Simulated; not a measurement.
# Se6B2Tl2, a composed functional: a self-consistent calculation at fixed positions

Program: an electronic-structure code (development build), plane waves with its own PAW datasets. The cell is strained, with displaced atoms. It was generated, and needn't be a real material.

## Input

Lengths are in Å, energies in eV and positions fractional. Keys for the starting density, mixing and convergence are left out.

```yaml
crystal:
  lattice:
    - [-2.87746, 0.030456, 6.534878]
    - [6.280354, -0.052837, 0.020691]
    - [1.649567, 6.20975, 3.283498]
  atoms:
    - { symbol: Se, position: [0.070583, 0.051024, 0.873405] }
    - { symbol: Se, position: [0.942627, 0.471068, 0.155528] }
    - { symbol: B, position: [0.727722, 0.800136, 0.065608] }
    - { symbol: B, position: [0.77486, 0.346566, 0.947824] }
    - { symbol: Se, position: [0.527566, 0.967605, 0.085482] }
    - { symbol: Se, position: [0.640374, 0.57815, 0.889817] }
    - { symbol: Se, position: [0.713065, 0.573256, 0.30747] }
    - { symbol: Se, position: [0.031901, 0.433231, 0.691994] }
    - { symbol: Tl, position: [0.107586, 0.0848, 0.361015] }
    - { symbol: Tl, position: [0.46009, 0.933465, 0.674103] }
kpoints:
  mp_grid: { grid: [3, 4, 3], shift: [0.0, 0.5, 0.5] }
magnetization:
  spin_polarized: false
scf:
  occupations: { method: fermi_dirac }
  lower_state_search: "off"
hamiltonian:
  pseudopotentials: { kind: paw }
  xc: { exchange: r2scan, correlation: pbe }
basis:
  ecutwfc: 500
```

## Result

- Free energy: -56093.9142 eV per cell, -5609.3914 eV per atom (its zero depends on the PAW datasets)
- Energy extrapolated to zero smearing: -56093.9124 eV per cell
- Valence electrons: 128
- k-points at the start of the run: 18
- Spin: not polarised

Electrons near each atom are the smooth valence density's integral over a sphere (radii in Å: Se 1.40, B 1.15, Tl 1.40). The spheres may overlap, only waves up to 11 Å⁻¹ are summed, and the values aren't ionic charges.

| Atom | Electrons |
|---|---|
| Se 1 | 15.06 |
| Se 2 | 15.37 |
| B 3 | 3.06 |
| B 4 | 3.00 |
| Se 5 | 15.23 |
| Se 6 | 15.19 |
| Se 7 | 15.59 |
| Se 8 | 15.13 |
| Tl 9 | 11.10 |
| Tl 10 | 11.14 |

Long-wave Fourier components of the smooth valence density, as its integral over the cell times exp(-iG·r), in electrons:

| h k l | d, Å | Re | Im |
|---|---|---|---|
| 0 0 1 | 6.220 | 24.0 | 1.33 |
| 1 0 1 | 5.796 | 8.77 | 15.4 |
| 1 0 0 | 5.787 | 11.7 | 18.7 |
| 1 -1 0 | 5.564 | -2.37 | -6.82 |
| 0 1 0 | 5.253 | -6.63 | 2.23 |
| 0 1 1 | 5.195 | 5.32 | 11.0 |
| 1 -1 1 | 4.180 | -13.3 | -1.23 |
| 1 -1 -1 | 4.115 | 13.0 | -1.10 |
| 1 1 1 | 3.657 | -3.60 | -0.07 |
| 1 0 2 | 3.506 | -18.6 | 5.05 |
| 1 0 -1 | 3.500 | -19.2 | 9.70 |
| 2 -1 1 | 3.389 | -13.7 | -10.4 |
| 0 1 -1 | 3.388 | -0.18 | -1.85 |
| 2 -1 0 | 3.369 | 17.9 | 5.58 |

This state isn't known to be the ground state.
